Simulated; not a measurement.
# Pt3Se4Cs2, r2SCANh: a self-consistent calculation at fixed positions

Program: an electronic-structure code (development build), plane waves with its own PAW datasets. The cell is a known structure type with other elements put in, at an estimated volume. It was generated, and needn't be a real material.

## Input

Lengths are in Å, energies in eV and positions fractional. Keys for the starting density, mixing and convergence are left out.

```yaml
crystal:
  lattice:
    - [-5.653813, 0.0, 3.326691]
    - [5.653813, 0.0, 3.326691]
    - [0.0, 7.080282, 3.326691]
  atoms:
    - { symbol: Pt, position: [0.0, 0.0, 0.0] }
    - { symbol: Se, position: [0.719, 0.049, 0.232] }
    - { symbol: Se, position: [0.281, 0.951, 0.768] }
    - { symbol: Se, position: [0.951, 0.281, 0.768] }
    - { symbol: Se, position: [0.049, 0.719, 0.232] }
    - { symbol: Pt, position: [0.0, 0.5, 0.0] }
    - { symbol: Pt, position: [0.5, 0.0, 0.0] }
    - { symbol: Cs, position: [0.658, 0.658, 0.684] }
    - { symbol: Cs, position: [0.342, 0.342, 0.316] }
kpoints:
  mp_grid: { grid: [2, 2, 2], shift: [0, 0, 0] }
magnetization:
  spin_polarized: false
scf:
  occupations: { method: fermi_dirac }
hamiltonian:
  pseudopotentials: { kind: paw }
  xc: r2scanh
basis:
  ecutwfc: 500
```

## Result

The hybrid ran on the mesh above. Its free energy and density were then corrected to a 4×4×3 mesh, by adding the change that an r2SCAN run showed between the two meshes.

- Free energy: -70897.2030 eV per cell, -7877.4670 eV per atom (its zero depends on the PAW datasets)
- Valence electrons: 136
- k-points at the start of the run: 5
- Spin: not polarised

Electrons near each atom are the smooth valence density's integral over a sphere (radii in Å: Pt 1.40, Se 1.40, Cs 1.40). The spheres may overlap, only waves up to 11 Å⁻¹ are summed, and the values aren't ionic charges.

| Atom | Electrons |
|---|---|
| Pt 1 | 17.10 |
| Se 2 | 15.15 |
| Se 3 | 15.15 |
| Se 4 | 15.15 |
| Se 5 | 15.15 |
| Pt 6 | 17.01 |
| Pt 7 | 17.01 |
| Cs 8 | 6.70 |
| Cs 9 | 6.70 |

Long-wave Fourier components of the smooth valence density, as its integral over the cell times exp(-iG·r), in electrons:

| h k l | d, Å | Re | Im |
|---|---|---|---|
| 0 0 1 | 7.080 | 50.1 | 0.00 |
| 1 -1 0 | 5.654 | -30.3 | 0.00 |
| 0 1 0 | 5.315 | 29.8 | 0.00 |
| 0 1 1 | 5.315 | 29.8 | 0.00 |
| 1 0 0 | 5.315 | 29.8 | 0.00 |
| 1 0 1 | 5.315 | 29.8 | 0.00 |
| 1 -1 1 | 4.418 | -21.0 | 0.00 |
| 1 -1 -1 | 4.418 | -21.0 | 0.00 |
| 0 1 2 | 3.644 | 6.43 | 0.00 |
| 0 1 -1 | 3.644 | 6.43 | 0.00 |
| 1 0 2 | 3.644 | 6.43 | 0.00 |
| 1 0 -1 | 3.644 | 6.43 | 0.00 |
| 0 0 2 | 3.540 | -14.7 | 0.00 |
| 1 1 1 | 3.327 | 41.4 | 0.00 |

This state isn't known to be the ground state.
